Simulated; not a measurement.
# S5In2Zn2Au2Sc2O4, PBE: a self-consistent calculation at fixed positions

Program: an electronic-structure code (development build), plane waves with its own PAW datasets. The cell is a stack of two films. It was generated, and needn't be a real material.

## Input

Lengths are in Å, energies in eV and positions fractional. Keys for the starting density, mixing and convergence are left out.

```yaml
crystal:
  lattice:
    - [13.737366, -0.076006, 0.083964]
    - [-0.25288, 3.561565, -0.000928]
    - [0.044459, 0.001049, 7.271254]
  atoms:
    - { symbol: S, position: [0.337416, 0.484327, 0.374758] }
    - { symbol: S, position: [0.92249, 0.278072, 0.46105] }
    - { symbol: S, position: [0.743966, 0.642087, 0.255125] }
    - { symbol: S, position: [0.536562, 0.034402, 0.141542] }
    - { symbol: S, position: [0.126272, 0.902653, 0.247365] }
    - { symbol: In, position: [0.831148, 0.162204, 0.112148] }
    - { symbol: In, position: [0.27738, 0.958704, 0.248533] }
    - { symbol: Zn, position: [0.581002, 0.554265, 0.286297] }
    - { symbol: Zn, position: [0.059668, 0.376612, 0.428647] }
    - { symbol: Au, position: [0.36564, 0.722867, 0.889648] }
    - { symbol: Au, position: [0.87334, 0.768097, 0.671383] }
    - { symbol: Sc, position: [0.122576, 0.277347, 0.738644] }
    - { symbol: Sc, position: [0.627162, 0.384414, 0.775785] }
    - { symbol: O, position: [0.223145, 0.791472, 0.908811] }
    - { symbol: O, position: [0.716611, 0.817667, 0.704161] }
    - { symbol: O, position: [0.540578, 0.824032, 0.880503] }
    - { symbol: O, position: [0.054764, 0.846217, 0.665559] }
kpoints:
  mp_grid: { grid: [2, 5, 3], shift: [0.5, 0.0, 0.5] }
magnetization:
  spin_polarized: false
scf:
  occupations: { method: fermi_dirac }
  lower_state_search: "off"
hamiltonian:
  pseudopotentials: { kind: paw }
  xc: pbe
basis:
  ecutwfc: 420
```

## Result

- Free energy: -55180.3517 eV per cell, -3245.9030 eV per atom (its zero depends on the PAW datasets)
- Energy extrapolated to zero smearing: -55180.2436 eV per cell
- Valence electrons: 164
- k-points at the start of the run: 15
- Spin: not polarised

Electrons near each atom are the smooth valence density's integral over a sphere (radii in Å: S 1.32, In 1.40, Zn 1.40, Au 1.40, Sc 1.40, O 0.95). The spheres may overlap, only waves up to 11 Å⁻¹ are summed, and the values aren't ionic charges.

| Atom | Electrons |
|---|---|
| S 1 | 5.66 |
| S 2 | 5.72 |
| S 3 | 5.49 |
| S 4 | 5.47 |
| S 5 | 5.64 |
| In 6 | 11.50 |
| In 7 | 12.25 |
| Zn 8 | 11.67 |
| Zn 9 | 11.96 |
| Au 10 | 17.76 |
| Au 11 | 17.76 |
| Sc 12 | 9.80 |
| Sc 13 | 9.54 |
| O 14 | 5.54 |
| O 15 | 5.58 |
| O 16 | 5.54 |
| O 17 | 5.67 |

Long-wave Fourier components of the smooth valence density, as its integral over the cell times exp(-iG·r), in electrons:

| h k l | d, Å | Re | Im |
|---|---|---|---|
| 1 0 0 | 13.697 | 5.40 | -0.21 |
| 0 0 1 | 7.271 | 1.32 | 8.70 |
| 2 0 0 | 6.848 | -6.62 | 2.44 |
| 1 0 1 | 6.455 | -35.4 | 1.04 |
| 1 0 -1 | 6.390 | -23.9 | -15.5 |
| 2 0 1 | 5.016 | -17.6 | 14.7 |
| 2 0 -1 | 4.955 | -9.21 | 5.25 |
| 3 0 0 | 4.566 | -0.82 | 9.03 |
| 3 0 1 | 3.888 | 2.10 | 5.84 |
| 3 0 -1 | 3.845 | -16.8 | 1.99 |
| 0 0 2 | 3.635 | -37.8 | 10.1 |
| 0 1 0 | 3.560 | -1.26 | 24.3 |
| 1 0 2 | 3.525 | 37.4 | -32.6 |
| 1 -1 0 | 3.511 | 3.80 | 8.37 |

This state isn't known to be the ground state.
